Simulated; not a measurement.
# Sn2Tl4Cl12, PBE: a self-consistent calculation at fixed positions

Program: an electronic-structure code (development build), plane waves with its own PAW datasets. The cell is strained, with displaced atoms. It was generated, and needn't be a real material.

## Input

Lengths are in Å, energies in eV and positions fractional. Keys for the starting density, mixing and convergence are left out.

```yaml
crystal:
  lattice:
    - [-9.751705, 4.884836, 4.869133]
    - [4.880091, -0.004099, 4.88171]
    - [4.874509, 4.880667, 0.001483]
  atoms:
    - { symbol: Sn, position: [0.03815, 0.008088, 0.989792] }
    - { symbol: Sn, position: [0.492257, 0.527747, 0.485154] }
    - { symbol: Tl, position: [0.122903, 0.399535, 0.361995] }
    - { symbol: Tl, position: [0.602008, 0.872402, 0.844402] }
    - { symbol: Tl, position: [0.385002, 0.118965, 0.128425] }
    - { symbol: Tl, position: [0.866445, 0.578746, 0.657363] }
    - { symbol: Cl, position: [0.362706, 0.633807, 0.600786] }
    - { symbol: Cl, position: [0.88847, 0.082779, 0.141892] }
    - { symbol: Cl, position: [0.138566, 0.877579, 0.376914] }
    - { symbol: Cl, position: [0.616313, 0.411897, 0.819917] }
    - { symbol: Cl, position: [0.118816, 0.882436, 0.868988] }
    - { symbol: Cl, position: [0.615474, 0.427917, 0.348994] }
    - { symbol: Cl, position: [0.342687, 0.56657, 0.157421] }
    - { symbol: Cl, position: [0.866331, 0.160037, 0.574784] }
    - { symbol: Cl, position: [0.1239, 0.350361, 0.872768] }
    - { symbol: Cl, position: [0.60253, 0.86819, 0.376565] }
    - { symbol: Cl, position: [0.383902, 0.117929, 0.621529] }
    - { symbol: Cl, position: [0.882471, 0.619766, 0.111041] }
kpoints:
  mp_grid: { grid: [2, 3, 3], shift: [0.5, 0.5, 0.0] }
magnetization:
  spin_polarized: false
scf:
  occupations: { method: cold, width: 0.1118 }
  lower_state_search: "off"
hamiltonian:
  pseudopotentials: { kind: paw }
  xc: pbe
basis:
  ecutwfc: 420
```

## Result

- Free energy: -70792.7201 eV per cell, -3932.9289 eV per atom (its zero depends on the PAW datasets)
- Energy extrapolated to zero smearing: -70792.7201 eV per cell
- Valence electrons: 164
- k-points at the start of the run: 9
- Spin: not polarised

Electrons near each atom are the smooth valence density's integral over a sphere (radii in Å: Sn 1.40, Tl 1.40, Cl 1.28). The spheres may overlap, only waves up to 11 Å⁻¹ are summed, and the values aren't ionic charges.

| Atom | Electrons |
|---|---|
| Sn 1 | 12.85 |
| Sn 2 | 12.71 |
| Tl 3 | 11.12 |
| Tl 4 | 11.10 |
| Tl 5 | 11.11 |
| Tl 6 | 11.10 |
| Cl 7 | 6.28 |
| Cl 8 | 6.17 |
| Cl 9 | 6.25 |
| Cl 10 | 6.33 |
| Cl 11 | 6.52 |
| Cl 12 | 6.27 |
| Cl 13 | 6.27 |
| Cl 14 | 6.15 |
| Cl 15 | 6.42 |
| Cl 16 | 6.35 |
| Cl 17 | 6.22 |
| Cl 18 | 6.17 |

Long-wave Fourier components of the smooth valence density, as its integral over the cell times exp(-iG·r), in electrons:

| h k l | d, Å | Re | Im |
|---|---|---|---|
| 1 0 0 | 11.263 | -2.16 | -6.61 |
| 0 1 0 | 5.888 | -4.75 | 1.39 |
| 0 0 1 | 5.887 | -3.58 | -0.77 |
| 1 -1 -1 | 5.883 | 1.29 | -6.03 |
| 1 -1 0 | 5.640 | 19.7 | 0.52 |
| 0 1 1 | 5.633 | 24.2 | -0.79 |
| 2 0 0 | 5.631 | 25.9 | -3.72 |
| 1 0 -1 | 5.631 | 30.5 | -2.97 |
| 1 0 1 | 4.883 | 4.66 | -3.19 |
| 1 1 0 | 4.878 | 3.02 | -9.38 |
| 2 -1 -1 | 4.877 | 2.62 | -5.40 |
| 2 -1 0 | 4.481 | -0.20 | -5.60 |
| 1 1 1 | 4.477 | 2.44 | -1.22 |
| 2 0 -1 | 4.473 | -0.86 | -5.46 |

This state isn't known to be the ground state.
